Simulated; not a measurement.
# Pb2W2O8, PBE: a self-consistent calculation at fixed positions

Program: an electronic-structure code (development build), plane waves with its own PAW datasets. The cell matches entry 9009811 of the Crystallography Open Database, at 1.036 times its volume per atom.

## Input

Lengths are in Å, energies in eV and positions fractional. Keys for the starting density, mixing and convergence are left out.

```yaml
crystal:
  lattice:
    - [0.0, 5.533993, 0.0]
    - [5.533993, 0.0, 0.0]
    - [2.766997, 2.766997, -6.102488]
  atoms:
    - { symbol: Pb, position: [0.875, 0.625, 0.75] }
    - { symbol: Pb, position: [0.125, 0.375, 0.25] }
    - { symbol: W, position: [0.375, 0.125, 0.75] }
    - { symbol: W, position: [0.625, 0.875, 0.25] }
    - { symbol: O, position: [0.1552, 0.2747, 0.914] }
    - { symbol: O, position: [0.7747, 0.9308, 0.414] }
    - { symbol: O, position: [0.4308, 0.8113, 0.914] }
    - { symbol: O, position: [0.3113, 0.6552, 0.414] }
    - { symbol: O, position: [0.8448, 0.7253, 0.086] }
    - { symbol: O, position: [0.2253, 0.0692, 0.586] }
    - { symbol: O, position: [0.5692, 0.1887, 0.086] }
    - { symbol: O, position: [0.6887, 0.3448, 0.586] }
kpoints:
  mp_grid: { grid: [4, 4, 3], shift: [0.5, 0.5, 0.0] }
magnetization:
  spin_polarized: false
scf:
  occupations: { method: fermi_dirac }
  lower_state_search: "off"
hamiltonian:
  pseudopotentials: { kind: paw }
  xc: pbe
basis:
  ecutwfc: 420
```

## Result

- Free energy: -49125.4940 eV per cell, -4093.7912 eV per atom (its zero depends on the PAW datasets)
- Energy extrapolated to zero smearing: -49125.4940 eV per cell
- Valence electrons: 104
- k-points at the start of the run: 24
- Spin: not polarised

Electrons near each atom are the smooth valence density's integral over a sphere (radii in Å: Pb 1.40, W 1.40, O 0.95). The spheres may overlap, only waves up to 11 Å⁻¹ are summed, and the values aren't ionic charges.

| Atom | Electrons |
|---|---|
| Pb 1 | 11.71 |
| Pb 2 | 11.71 |
| W 3 | 13.89 |
| W 4 | 13.89 |
| O 5 | 5.73 |
| O 6 | 5.73 |
| O 7 | 5.73 |
| O 8 | 5.73 |
| O 9 | 5.73 |
| O 10 | 5.73 |
| O 11 | 5.73 |
| O 12 | 5.73 |

Long-wave Fourier components of the smooth valence density, as its integral over the cell times exp(-iG·r), in electrons:

| h k l | d, Å | Re | Im |
|---|---|---|---|
| 0 1 0 | 5.040 | 6.03 | 0.00 |
| 0 1 1 | 5.040 | 6.03 | 0.00 |
| 1 0 0 | 5.040 | -6.03 | 0.00 |
| 1 0 1 | 5.040 | 6.03 | 0.00 |
| 1 1 2 | 3.294 | 33.3 | 0.00 |
| 1 1 0 | 3.294 | -33.3 | 0.00 |
| 1 -1 1 | 3.294 | 33.3 | 0.00 |
| 1 -1 -1 | 3.294 | -33.3 | 0.00 |
| 0 1 2 | 3.278 | -7.01 | 0.00 |
| 1 0 2 | 3.278 | 7.01 | 0.00 |
| 0 1 -1 | 3.278 | -7.01 | 0.00 |
| 1 0 -1 | 3.278 | -7.01 | 0.00 |
| 0 0 2 | 3.051 | -12.6 | 0.00 |
| 0 2 1 | 2.767 | 7.56 | 0.00 |

This state isn't known to be the ground state.
